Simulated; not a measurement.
# PrH2YS, r2SCAN +U: a self-consistent calculation at fixed positions

Program: an electronic-structure code (development build), plane waves with its own PAW datasets. The cell is a stack of two films. It was generated, and needn't be a real material.

## Input

Lengths are in Å, energies in eV and positions fractional. Keys for the starting density, mixing and convergence are left out.

```yaml
crystal:
  lattice:
    - [3.75156, 0.016797, 0.002465]
    - [1.890327, 3.363857, 0.022064]
    - [0.004602, 0.044916, 7.154584]
  atoms:
    - { symbol: Pr, position: [0.69821, 0.796356, 0.219252] }
    - { symbol: H, position: [0.007237, 0.146726, 0.330862] }
    - { symbol: H, position: [0.340839, 0.473197, 0.117413] }
    - { symbol: "Y", position: [0.209582, 0.064336, 0.799942] }
    - { symbol: S, position: [0.865608, 0.714009, 0.594005] }
kpoints:
  mp_grid: { grid: [6, 5, 3], shift: [0.0, 0.0, 0.5] }
magnetization:
  spin_polarized: true
scf:
  occupations: { method: fermi_dirac, width: 0.1424 }
hamiltonian:
  pseudopotentials: { kind: paw }
  xc: r2scan
  hubbard:
    projectors: all-electron-ortho-atomic
    sites: [{ species: Pr, l: f, u_eff: 3.42 }]
basis:
  ecutwfc: 500
```

## Result

- Free energy: -11750.1717 eV per cell, -2350.0343 eV per atom (its zero depends on the PAW datasets)
- Energy extrapolated to zero smearing: -11750.0930 eV per cell
- Valence electrons: 32
- k-points at the start of the run: 46
- Spin: collinear
- Total spin moment of the cell: about 3.0 μB

Electrons near each atom are the smooth valence density's integral over a sphere (radii in Å: Pr 1.40, H 0.66, Y 1.40, S 1.32). The spheres may overlap, only waves up to 11 Å⁻¹ are summed, and the values aren't ionic charges. The spin moments are the program's own, from other spheres that don't overlap.

| Atom | Electrons | Spin moment, μB |
|---|---|---|
| Pr 1 | 10.43 | 1.93 |
| H 2 | 0.68 | 0.00 |
| H 3 | 0.67 | 0.02 |
| Y 4 | 8.88 | 0.14 |
| S 5 | 5.50 | 0.03 |

Eigenvalues of the Hubbard occupation matrices (spin up; spin down):

- Pr 1 4f: 0.01 0.01 0.01 0.02 0.03 0.99 1.00; 0.00 0.00 0.00 0.00 0.01 0.01 0.02

Long-wave Fourier components of the smooth valence density, as its integral over the cell times exp(-iG·r), in electrons:

| h k l | d, Å | Re | Im |
|---|---|---|---|
| 0 0 1 | 7.154 | 0.84 | -0.44 |
| 0 0 2 | 3.577 | -10.6 | -2.37 |
| 0 1 0 | 3.355 | 6.26 | 6.17 |
| 1 1 0 | 3.287 | -9.10 | -4.37 |
| 1 0 0 | 3.262 | 1.95 | 2.07 |
| 0 1 1 | 3.052 | 6.73 | 1.17 |
| 0 1 -1 | 3.023 | -3.58 | -4.35 |
| 1 1 1 | 2.995 | 4.56 | 0.92 |
| 1 1 -1 | 2.979 | -3.23 | -4.58 |
| 1 0 -1 | 2.974 | -10.3 | -6.08 |
| 1 0 1 | 2.963 | 6.21 | 0.95 |
| 0 1 2 | 2.462 | -0.31 | 1.69 |
| 0 1 -2 | 2.432 | -8.65 | -4.45 |
| 1 1 2 | 2.429 | 7.52 | 6.55 |

This state isn't known to be the ground state. An open f shell has many self-consistent states, and a run often ends in a higher one.
